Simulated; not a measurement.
# F8Ag2Na2, PBE: a self-consistent calculation at fixed positions

Program: an electronic-structure code (development build), plane waves with its own PAW datasets. The cell is strained, with displaced atoms. It was generated, and needn't be a real material.

## Input

Lengths are in Å, energies in eV and positions fractional. Keys for the starting density, mixing and convergence are left out.

```yaml
crystal:
  lattice:
    - [0.023298, 5.650637, 0.046248]
    - [5.640252, 0.023298, -0.03614]
    - [2.866219, 2.79289, -5.3372]
  atoms:
    - { symbol: F, position: [0.776198, 0.311124, 0.763084] }
    - { symbol: F, position: [0.283288, 0.444722, 0.731062] }
    - { symbol: F, position: [0.455407, 0.958235, 0.752524] }
    - { symbol: F, position: [0.932049, 0.773654, 0.73402] }
    - { symbol: F, position: [0.685797, 0.506218, 0.294179] }
    - { symbol: F, position: [0.218256, 0.719645, 0.262523] }
    - { symbol: F, position: [0.997956, 0.191046, 0.262389] }
    - { symbol: F, position: [0.539983, 0.026829, 0.25887] }
    - { symbol: Ag, position: [0.504484, 0.027605, 0.992493] }
    - { symbol: Ag, position: [0.005144, 0.486117, 0.00014] }
    - { symbol: Na, position: [0.250823, 0.271838, 0.502661] }
    - { symbol: Na, position: [0.743897, 0.747158, 0.537006] }
kpoints:
  mp_grid: { grid: [4, 4, 4], shift: [0.0, 0.0, 0.0] }
magnetization:
  spin_polarized: false
scf:
  occupations: { method: fermi_dirac }
  lower_state_search: "off"
hamiltonian:
  pseudopotentials: { kind: paw }
  xc: pbe
basis:
  ecutwfc: 420
```

## Result

- Free energy: -24617.8108 eV per cell, -2051.4842 eV per atom (its zero depends on the PAW datasets)
- Energy extrapolated to zero smearing: -24617.8099 eV per cell
- Valence electrons: 112
- k-points at the start of the run: 36
- Spin: not polarised

Electrons near each atom are the smooth valence density's integral over a sphere (radii in Å: F 0.96, Ag 1.40, Na 1.40). The spheres may overlap, only waves up to 11 Å⁻¹ are summed, and the values aren't ionic charges.

| Atom | Electrons |
|---|---|
| F 1 | 6.76 |
| F 2 | 6.67 |
| F 3 | 6.68 |
| F 4 | 6.67 |
| F 5 | 6.61 |
| F 6 | 6.67 |
| F 7 | 6.73 |
| F 8 | 6.69 |
| Ag 9 | 18.90 |
| Ag 10 | 18.50 |
| Na 11 | 8.29 |
| Na 12 | 8.41 |

Long-wave Fourier components of the smooth valence density, as the integral over the cell of the density times exp(-iG·r), in electrons:

| h k l | d, Å | Re | Im |
|---|---|---|---|
| 0 0 1 | 5.341 | 12.8 | 2.87 |
| 1 0 0 | 5.029 | -2.04 | 2.19 |
| 0 1 1 | 5.014 | 0.95 | -6.65 |
| 0 1 0 | 4.961 | -1.66 | -4.57 |
| 1 0 1 | 4.961 | -1.18 | -0.57 |
| 1 1 1 | 4.008 | -26.8 | -8.02 |
| 1 -1 0 | 3.975 | -27.3 | -0.04 |
| 1 -1 -1 | 3.221 | -42.5 | -3.52 |
| 1 1 0 | 3.210 | -37.4 | 1.59 |
| 1 1 2 | 3.202 | -34.2 | 7.66 |
| 1 -1 1 | 3.158 | -37.9 | 2.38 |
| 1 0 -1 | 3.035 | 1.65 | 0.28 |
| 0 1 2 | 3.029 | 2.43 | -3.36 |
| 0 1 -1 | 2.994 | 4.09 | -2.28 |

This state isn't known to be the ground state.
